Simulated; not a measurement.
# P2Pt2Fe, PBE with spin-orbit coupling: a self-consistent calculation at fixed positions

Program: an electronic-structure code (development build), plane waves with its own PAW datasets. The cell is a known structure type with other elements put in, then strained and with its atoms displaced. It was generated, and needn't be a real material.

## Input

Lengths are in Å, energies in eV and positions fractional. Keys for the starting density, mixing and convergence are left out.

```yaml
crystal:
  lattice:
    - [-0.018096, 3.644061, -0.201966]
    - [3.722302, -0.018096, -0.11109]
    - [2.029071, 2.134716, -5.976786]
  atoms:
    - { symbol: P, position: [0.355985, 0.363753, 0.287872] }
    - { symbol: P, position: [0.653921, 0.64191, 0.702073] }
    - { symbol: Pt, position: [0.757051, 0.26346, 0.486004] }
    - { symbol: Pt, position: [0.249751, 0.766688, 0.492278] }
    - { symbol: Fe, position: [0.99607, 0.988244, 0.993127] }
kpoints:
  mp_grid: { grid: [5, 5, 3], shift: [0.5, 0.5, 0.0] }
magnetization:
  noncollinear: true
  spin_orbit: true
scf:
  occupations: { method: fermi_dirac, width: 0.1136 }
hamiltonian:
  pseudopotentials: { kind: paw_fr }
  xc: pbe
basis:
  ecutwfc: 420
```

## Result

- Free energy: -31100.7497 eV per cell, -6220.1499 eV per atom (its zero depends on the PAW datasets)
- Energy extrapolated to zero smearing: -31100.5828 eV per cell
- Valence electrons: 62
- k-points at the start of the run: 38
- Spin: spinor wavefunctions, with every site's spin moment under 0.01 μB

Electrons near each atom are the smooth valence density's integral over a sphere (radii in Å: P 1.39, Pt 1.40, Fe 1.40). The spheres may overlap, only waves up to 11 Å⁻¹ are summed, and the values aren't ionic charges.

| Atom | Electrons |
|---|---|
| P 1 | 6.10 |
| P 2 | 5.85 |
| Pt 3 | 18.07 |
| Pt 4 | 18.09 |
| Fe 5 | 14.95 |

Long-wave Fourier components of the smooth valence density, as its integral over the cell times exp(-iG·r), in electrons:

| h k l | d, Å | Re | Im |
|---|---|---|---|
| 0 0 1 | 5.785 | -18.4 | -1.55 |
| 0 1 1 | 3.603 | 8.84 | 1.45 |
| 1 0 1 | 3.576 | 9.29 | 0.84 |
| 0 1 0 | 3.478 | 9.52 | 0.95 |
| 1 0 0 | 3.357 | 10.1 | 0.37 |
| 0 0 2 | 2.893 | 29.0 | 3.64 |
| 1 0 2 | 2.802 | 13.4 | 1.27 |
| 0 1 2 | 2.762 | 14.5 | 1.90 |
| 1 -1 0 | 2.615 | -5.81 | -1.95 |
| 0 1 -1 | 2.598 | 12.8 | 0.20 |
| 1 1 1 | 2.577 | -5.85 | 2.33 |
| 1 0 -1 | 2.507 | 11.4 | -0.23 |
| 1 1 2 | 2.468 | 26.8 | 2.20 |
| 1 -1 1 | 2.417 | 26.4 | 2.35 |

A later search on this cell and these settings reached a state 218 meV per atom lower, so the state above isn't the ground state.
